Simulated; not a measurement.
# IrF6Ba, PBE: a self-consistent calculation at fixed positions

Program: an electronic-structure code (development build), plane waves with its own PAW datasets. The cell matches entry 2016268 of the Crystallography Open Database, at 1.007 times its volume per atom.

## Input

Lengths are in Å, energies in eV and positions fractional. Keys for the starting density, mixing and convergence are left out.

```yaml
crystal:
  lattice:
    - [3.706851, 2.140156, 2.433176]
    - [-3.706851, 2.140156, 2.433176]
    - [0.0, -4.280301, 2.433176]
  atoms:
    - { symbol: Ir, position: [0.0, 0.0, 0.0] }
    - { symbol: F, position: [0.2369, 0.3236, 0.9315] }
    - { symbol: F, position: [0.9315, 0.2369, 0.3236] }
    - { symbol: F, position: [0.3236, 0.9315, 0.2369] }
    - { symbol: F, position: [0.7631, 0.6764, 0.0685] }
    - { symbol: F, position: [0.0685, 0.7631, 0.6764] }
    - { symbol: F, position: [0.6764, 0.0685, 0.7631] }
    - { symbol: Ba, position: [0.5, 0.5001, 0.5] }
kpoints:
  mp_grid: { grid: [4, 4, 4], shift: [0.5, 0.5, 0.5] }
magnetization:
  spin_polarized: false
scf:
  occupations: { method: gaussian, width: 0.1231 }
  lower_state_search: "off"
hamiltonian:
  pseudopotentials: { kind: paw }
  xc: pbe
basis:
  ecutwfc: 420
```

## Result

- Free energy: -22737.9094 eV per cell, -2842.2387 eV per atom (its zero depends on the PAW datasets)
- Energy extrapolated to zero smearing: -22737.8532 eV per cell
- Valence electrons: 69
- k-points at the start of the run: 32
- Spin: not polarised

Electrons near each atom are the smooth valence density's integral over a sphere (radii in Å: Ir 1.40, F 0.96, Ba 1.40). The spheres may overlap, only waves up to 11 Å⁻¹ are summed, and the values aren't ionic charges.

| Atom | Electrons |
|---|---|
| Ir 1 | 16.56 |
| F 2 | 6.72 |
| F 3 | 6.72 |
| F 4 | 6.72 |
| F 5 | 6.72 |
| F 6 | 6.72 |
| F 7 | 6.72 |
| Ba 8 | 7.29 |

Long-wave Fourier components of the smooth valence density, as its integral over the cell times exp(-iG·r), in electrons:

| h k l | d, Å | Re | Im |
|---|---|---|---|
| 0 1 0 | 4.821 | 14.1 | 0.00 |
| 1 0 0 | 4.821 | 14.1 | 0.00 |
| 0 0 1 | 4.821 | 14.1 | 0.00 |
| 0 1 -1 | 3.707 | 13.0 | 0.00 |
| 1 0 -1 | 3.707 | 13.0 | 0.00 |
| 1 -1 0 | 3.707 | 13.0 | 0.00 |
| 1 1 0 | 3.173 | 8.69 | 0.00 |
| 0 1 1 | 3.173 | 8.69 | 0.00 |
| 1 0 1 | 3.173 | 8.69 | 0.00 |
| 1 1 -1 | 2.939 | 15.5 | 0.00 |
| 1 -1 1 | 2.939 | 15.5 | 0.00 |
| 1 -1 -1 | 2.939 | 15.5 | 0.00 |
| 1 1 1 | 2.433 | -23.0 | 0.00 |
| 0 2 0 | 2.410 | 0.87 | 0.00 |

This state isn't known to be the ground state.
